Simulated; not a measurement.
# K2In4Ir2, r2SCAN: a self-consistent calculation at fixed positions

Program: an electronic-structure code (development build), plane waves with its own PAW datasets. The cell is a known structure type with other elements put in, at an estimated volume. It was generated, and needn't be a real material.

## Input

Lengths are in Å, energies in eV and positions fractional. Keys for the starting density, mixing and convergence are left out.

```yaml
crystal:
  lattice:
    - [4.431508, 0.0, 0.0]
    - [2.215754, -5.754563, 0.0]
    - [0.0, 0.0, -8.057288]
  atoms:
    - { symbol: K, position: [0.05421, 0.89158, 0.75] }
    - { symbol: K, position: [0.94579, 0.10842, 0.25] }
    - { symbol: In, position: [0.33619, 0.32762, 0.94503] }
    - { symbol: In, position: [0.66381, 0.67238, 0.44503] }
    - { symbol: In, position: [0.66381, 0.67238, 0.05497] }
    - { symbol: In, position: [0.33619, 0.32762, 0.55497] }
    - { symbol: Ir, position: [0.78136, 0.43728, 0.75] }
    - { symbol: Ir, position: [0.21864, 0.56272, 0.25] }
kpoints:
  mp_grid: { grid: [4, 3, 3], shift: [0.5, 0.0, 0.5] }
magnetization:
  spin_polarized: false
scf:
  occupations: { method: fermi_dirac }
  lower_state_search: "off"
hamiltonian:
  pseudopotentials: { kind: paw }
  xc: r2scan
basis:
  ecutwfc: 500
```

## Result

- Free energy: -49430.6901 eV per cell, -6178.8363 eV per atom (its zero depends on the PAW datasets)
- Energy extrapolated to zero smearing: -49430.6268 eV per cell
- Valence electrons: 104
- k-points at the start of the run: 12
- Spin: not polarised

Electrons near each atom are the smooth valence density's integral over a sphere (radii in Å: K 1.40, In 1.40, Ir 1.40). The spheres may overlap, only waves up to 11 Å⁻¹ are summed, and the values aren't ionic charges.

| Atom | Electrons |
|---|---|
| K 1 | 7.89 |
| K 2 | 7.89 |
| In 3 | 11.49 |
| In 4 | 11.49 |
| In 5 | 11.49 |
| In 6 | 11.49 |
| Ir 7 | 15.95 |
| Ir 8 | 15.95 |

Long-wave Fourier components of the smooth valence density, as its integral over the cell times exp(-iG·r), in electrons:

| h k l | d, Å | Re | Im |
|---|---|---|---|
| 0 1 0 | 5.755 | -36.1 | 0.00 |
| 0 1 1 | 4.683 | 14.0 | 0.00 |
| 0 1 -1 | 4.683 | -14.0 | 0.00 |
| 1 0 0 | 4.136 | -2.60 | 0.00 |
| 1 1 0 | 4.136 | -2.60 | 0.00 |
| 0 0 2 | 4.029 | -9.05 | 0.00 |
| 1 0 1 | 3.679 | -9.23 | 0.00 |
| 1 0 -1 | 3.679 | 9.23 | 0.00 |
| 1 1 1 | 3.679 | 9.23 | 0.00 |
| 1 1 -1 | 3.679 | -9.23 | 0.00 |
| 0 1 2 | 3.300 | -0.07 | 0.00 |
| 0 1 -2 | 3.300 | -0.07 | 0.00 |
| 1 2 0 | 2.901 | 23.6 | 0.00 |
| 1 -1 0 | 2.901 | 23.6 | 0.00 |

This state isn't known to be the ground state.
